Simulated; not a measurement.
# Ca2Tm2Cu2, r2SCAN: a self-consistent calculation at fixed positions

Program: an electronic-structure code (development build), plane waves with its own PAW datasets. The cell is a known structure type with other elements put in, at an estimated volume. It was generated, and needn't be a real material.

## Input

Lengths are in Å, energies in eV and positions fractional. Keys for the starting density, mixing and convergence are left out.

```yaml
crystal:
  lattice:
    - [4.384541, 0.0, 0.0]
    - [-2.19227, 3.797125, 0.0]
    - [0.0, 0.0, 7.606659]
  atoms:
    - { symbol: Ca, position: [0.3333, 0.6667, 0.75] }
    - { symbol: Ca, position: [0.6666, 0.3333, 0.25] }
    - { symbol: Tm, position: [0.0, 0.0, 0.0] }
    - { symbol: Tm, position: [0.0, 0.0, 0.5] }
    - { symbol: Cu, position: [0.3333, 0.6667, 0.25] }
    - { symbol: Cu, position: [0.6666, 0.3333, 0.75] }
kpoints:
  mp_grid: { grid: [5, 5, 3], shift: [0.0, 0.0, 0.0] }
magnetization:
  spin_polarized: false
scf:
  occupations: { method: cold, width: 0.0931 }
  lower_state_search: standard
hamiltonian:
  pseudopotentials: { kind: paw }
  xc: r2scan
basis:
  ecutwfc: 500
```

## Result

- Free energy: -42747.1299 eV per cell, -7124.5216 eV per atom (its zero depends on the PAW datasets)
- Energy extrapolated to zero smearing: -42747.1397 eV per cell
- Valence electrons: 104
- k-points at the start of the run: 18
- Spin: not polarised

Electrons near each atom are the smooth valence density's integral over a sphere (radii in Å: Ca 1.40, Tm 1.40, Cu 1.40). The spheres may overlap, only waves up to 11 Å⁻¹ are summed, and the values aren't ionic charges.

| Atom | Electrons |
|---|---|
| Ca 1 | 8.86 |
| Ca 2 | 8.86 |
| Tm 3 | 21.01 |
| Tm 4 | 21.01 |
| Cu 5 | 18.72 |
| Cu 6 | 18.72 |

Long-wave Fourier components of the smooth valence density, as its integral over the cell times exp(-iG·r), in electrons:

| h k l | d, Å | Re | Im |
|---|---|---|---|
| 0 0 2 | 3.803 | -9.92 | 0.00 |
| 0 1 0 | 3.797 | 12.8 | 0.00 |
| 1 0 0 | 3.797 | 12.8 | -0.01 |
| 1 -1 0 | 3.797 | 12.8 | -0.01 |
| 0 1 1 | 3.397 | 16.0 | 0.00 |
| 0 1 -1 | 3.397 | -16.0 | 0.00 |
| 1 0 1 | 3.397 | -16.0 | -0.01 |
| 1 0 -1 | 3.397 | 16.0 | 0.01 |
| 1 -1 1 | 3.397 | 16.0 | 0.01 |
| 1 -1 -1 | 3.397 | -16.0 | -0.01 |
| 0 1 2 | 2.687 | 48.2 | 0.00 |
| 0 1 -2 | 2.687 | 48.2 | 0.00 |
| 1 -1 2 | 2.687 | 48.3 | 0.01 |
| 1 -1 -2 | 2.687 | 48.3 | 0.01 |

This state isn't known to be the ground state.
